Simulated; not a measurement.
# BrC3H9, r2SCAN: a self-consistent calculation at fixed positions

Program: an electronic-structure code (development build), plane waves with its own PAW datasets. The system is an isolated atom, molecule or cluster in a periodic box.

## Input

Lengths are in Å, energies in eV and positions fractional. Keys for the starting density, mixing and convergence are left out.

```yaml
crystal:
  lattice:
    - [14.285967, 0.0, 0.0]
    - [0.0, 14.392645, 0.0]
    - [0.0, 0.0, 13.387068]
  atoms:
    - { symbol: Br, position: [0.487891769, 0.507392866, 0.482923968] }
    - { symbol: C, position: [0.436391164, 0.398737415, 0.561617606] }
    - { symbol: H, position: [0.454816588, 0.406747594, 0.642509002] }
    - { symbol: H, position: [0.359884902, 0.39615567, 0.555931358] }
    - { symbol: H, position: [0.466642409, 0.332514017, 0.534886766] }
    - { symbol: C, position: [0.614955279, 0.498821623, 0.424893902] }
    - { symbol: H, position: [0.665002986, 0.526134766, 0.476465483] }
    - { symbol: H, position: [0.631586791, 0.42265987, 0.406493826] }
    - { symbol: H, position: [0.616870472, 0.53487643, 0.357490998] }
    - { symbol: C, position: [0.408477669, 0.62115346, 0.459810039] }
    - { symbol: H, position: [0.420190515, 0.667485983, 0.522977926] }
    - { symbol: H, position: [0.425739033, 0.648496323, 0.388669561] }
    - { symbol: H, position: [0.334997014, 0.601336852, 0.460942017] }
kpoints:
  mp_grid: { grid: [1, 1, 1], shift: [0.0, 0.0, 0.0] }
magnetization:
  spin_polarized: false
scf:
  occupations: { method: fermi_dirac }
  lower_state_search: "off"
hamiltonian:
  pseudopotentials: { kind: paw }
  xc: r2scan
basis:
  ecutwfc: 500
```

## Result

- Free energy: -3687.3271 eV per cell, -283.6405 eV per atom (its zero depends on the PAW datasets)
- Energy extrapolated to zero smearing: -3687.3270 eV per cell
- Valence electrons: 28
- k-points at the start of the run: 1
- Spin: not polarised

Electrons near each atom are the smooth valence density's integral over a sphere (radii in Å: Br 1.40, C 1.06, H 0.66). The spheres may overlap, only waves up to 11 Å⁻¹ are summed, and the values aren't ionic charges.

| Atom | Electrons |
|---|---|
| Br 1 | 6.48 |
| C 2 | 4.38 |
| H 3 | 0.84 |
| H 4 | 0.86 |
| H 5 | 0.85 |
| C 6 | 4.48 |
| H 7 | 0.90 |
| H 8 | 0.80 |
| H 9 | 0.93 |
| C 10 | 4.48 |
| H 11 | 0.88 |
| H 12 | 0.91 |
| H 13 | 0.87 |

Long-wave Fourier components of the smooth valence density, as its integral over the cell times exp(-iG·r), in electrons:

| h k l | d, Å | Re | Im |
|---|---|---|---|
| 0 1 0 | 14.393 | -23.3 | 0.79 |
| 1 0 0 | 14.286 | -23.1 | -2.38 |
| 0 0 1 | 13.387 | -25.0 | -2.84 |
| 1 1 0 | 10.139 | 20.3 | 0.32 |
| 1 -1 0 | 10.139 | 18.1 | 0.97 |
| 0 1 1 | 9.802 | 23.6 | 1.86 |
| 0 1 -1 | 9.802 | 18.0 | -3.71 |
| 1 0 1 | 9.768 | 23.0 | 4.31 |
| 1 0 -1 | 9.768 | 18.5 | 0.66 |
| 1 1 1 | 8.083 | -22.9 | -3.62 |
| 1 1 -1 | 8.083 | -13.7 | 2.76 |
| 1 -1 1 | 8.083 | -15.9 | -1.86 |
| 1 -1 -1 | 8.083 | -16.3 | -0.84 |
| 0 2 0 | 7.196 | 12.7 | -0.56 |

This state isn't known to be the ground state.
